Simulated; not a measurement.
# GaI6, RPBE: a self-consistent calculation at fixed positions

Program: an electronic-structure code (development build), plane waves with its own PAW datasets. The system is an isolated atom, molecule or cluster in a periodic box.

## Input

Lengths are in Å, energies in eV and positions fractional. Keys for the starting density, mixing and convergence are left out.

```yaml
crystal:
  lattice:
    - [11.998965, 0.0, 0.0]
    - [0.0, 12.938379, 0.0]
    - [0.0, 0.0, 12.718028]
  atoms:
    - { symbol: Ga, position: [0.495537759, 0.498963482, 0.496476677] }
    - { symbol: I, position: [0.388695992, 0.563371302, 0.338408828] }
    - { symbol: I, position: [0.641311307, 0.419385873, 0.373886557] }
    - { symbol: I, position: [0.611116567, 0.437835245, 0.661591172] }
    - { symbol: I, position: [0.358688693, 0.584236833, 0.621219623] }
    - { symbol: I, position: [0.381560004, 0.332645459, 0.503398031] }
    - { symbol: I, position: [0.610451411, 0.667354541, 0.491964908] }
kpoints:
  mp_grid: { grid: [1, 1, 1], shift: [0.0, 0.0, 0.0] }
magnetization:
  spin_polarized: false
scf:
  occupations: { method: fermi_dirac }
  lower_state_search: "off"
hamiltonian:
  pseudopotentials: { kind: paw }
  xc: rpbe
total_charge: 1
basis:
  ecutwfc: 420
```

## Result

- Free energy: -48914.6993 eV per cell, -6987.8142 eV per atom (its zero depends on the PAW datasets)
- Energy extrapolated to zero smearing: -48914.4840 eV per cell
- Valence electrons: 114
- k-points at the start of the run: 1
- Spin: not polarised

Electrons near each atom are the smooth valence density's integral over a sphere (radii in Å: Ga 1.40, I 1.40). The spheres may overlap, only waves up to 11 Å⁻¹ are summed, and the values aren't ionic charges.

| Atom | Electrons |
|---|---|
| Ga 1 | 12.41 |
| I 2 | 15.01 |
| I 3 | 15.00 |
| I 4 | 14.97 |
| I 5 | 15.01 |
| I 6 | 15.00 |
| I 7 | 14.99 |

Long-wave Fourier components of the smooth valence density, as its integral over the cell times exp(-iG·r), in electrons:

| h k l | d, Å | Re | Im |
|---|---|---|---|
| 0 1 0 | 12.938 | -87.3 | 0.34 |
| 0 0 1 | 12.718 | -85.6 | -1.10 |
| 1 0 0 | 11.999 | -82.3 | -0.97 |
| 0 1 1 | 9.070 | 63.3 | 0.53 |
| 0 1 -1 | 9.070 | 62.6 | -1.23 |
| 1 1 0 | 8.798 | 65.3 | -0.16 |
| 1 -1 0 | 8.798 | 61.7 | 1.12 |
| 1 0 1 | 8.728 | 63.3 | 2.05 |
| 1 0 -1 | 8.728 | 62.0 | 0.38 |
| 1 1 1 | 7.235 | -42.6 | -0.57 |
| 1 1 -1 | 7.235 | -40.5 | 0.32 |
| 1 -1 1 | 7.235 | -49.4 | -2.23 |
| 1 -1 -1 | 7.235 | -53.9 | -0.50 |
| 0 2 0 | 6.469 | 32.9 | -0.34 |

This state isn't known to be the ground state.
